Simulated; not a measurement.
# SeBrH4, r2SCAN: a self-consistent calculation at fixed positions

Program: an electronic-structure code (development build), plane waves with its own PAW datasets. The cell is a slab in vacuum. It was generated, and needn't be a real material.

## Input

Lengths are in Å, energies in eV and positions fractional. Keys for the starting density, mixing and convergence are left out.

```yaml
crystal:
  lattice:
    - [4.482146, 0.0, 0.0]
    - [-0.007395, 4.487001, 0.0]
    - [0.0, 0.0, 20.83625612]
  atoms:
    - { symbol: Se, position: [0.003, 0.00373, 0.40794277] }
    - { symbol: Br, position: [0.495182, 0.491838, 0.516888] }
    - { symbol: H, position: [0.151559, 0.150403, 0.43941269] }
    - { symbol: H, position: [0.145319, 0.850253, 0.59205723] }
    - { symbol: H, position: [0.850483, 0.855003, 0.44144242] }
    - { symbol: H, position: [0.852417, 0.139562, 0.59026189] }
kpoints:
  mp_grid: { grid: [4, 4, 1], shift: [0.0, 0.5, 0.0] }
magnetization:
  spin_polarized: false
scf:
  occupations: { method: fermi_dirac, width: 0.0155 }
  lower_state_search: "off"
hamiltonian:
  pseudopotentials: { kind: paw }
  xc: r2scan
efield:
  axis: 3
  dipole_correction: true
  amplitude: 0.013
basis:
  ecutwfc: 500
```

## Result

- Free energy: -8326.4346 eV per cell, -1387.7391 eV per atom (its zero depends on the PAW datasets)
- Energy extrapolated to zero smearing: -8326.4306 eV per cell
- Valence electrons: 27
- k-points at the start of the run: 8
- Spin: not polarised

Electrons near each atom are the smooth valence density's integral over a sphere (radii in Å: Se 1.40, Br 1.40, H 0.66). The spheres may overlap, only waves up to 11 Å⁻¹ are summed, and the values aren't ionic charges.

| Atom | Electrons |
|---|---|
| Se 1 | 15.84 |
| Br 2 | 5.83 |
| H 3 | 1.14 |
| H 4 | 0.39 |
| H 5 | 1.05 |
| H 6 | 0.39 |

Long-wave Fourier components of the smooth valence density, as its integral over the cell times exp(-iG·r), in electrons:

| h k l | d, Å | Re | Im |
|---|---|---|---|
| 0 0 1 | 20.836 | -23.6 | -7.57 |
| 0 0 2 | 10.418 | 14.7 | 12.3 |
| 0 0 3 | 6.945 | -3.77 | -12.4 |
| 0 0 4 | 5.209 | -5.50 | 8.38 |
| 0 1 0 | 4.487 | 10.4 | -0.54 |
| 1 0 0 | 4.482 | 10.4 | -0.39 |
| 0 1 1 | 4.386 | -8.21 | -7.03 |
| 0 1 -1 | 4.386 | -7.86 | 8.00 |
| 1 0 1 | 4.382 | -8.13 | -7.17 |
| 1 0 -1 | 4.382 | -7.88 | 7.85 |
| 0 0 5 | 4.167 | 10.4 | -1.89 |
| 0 1 2 | 4.121 | 2.18 | 12.1 |
| 0 1 -2 | 4.121 | 1.62 | -12.8 |
| 1 0 2 | 4.117 | 2.09 | 12.3 |

This state isn't known to be the ground state.
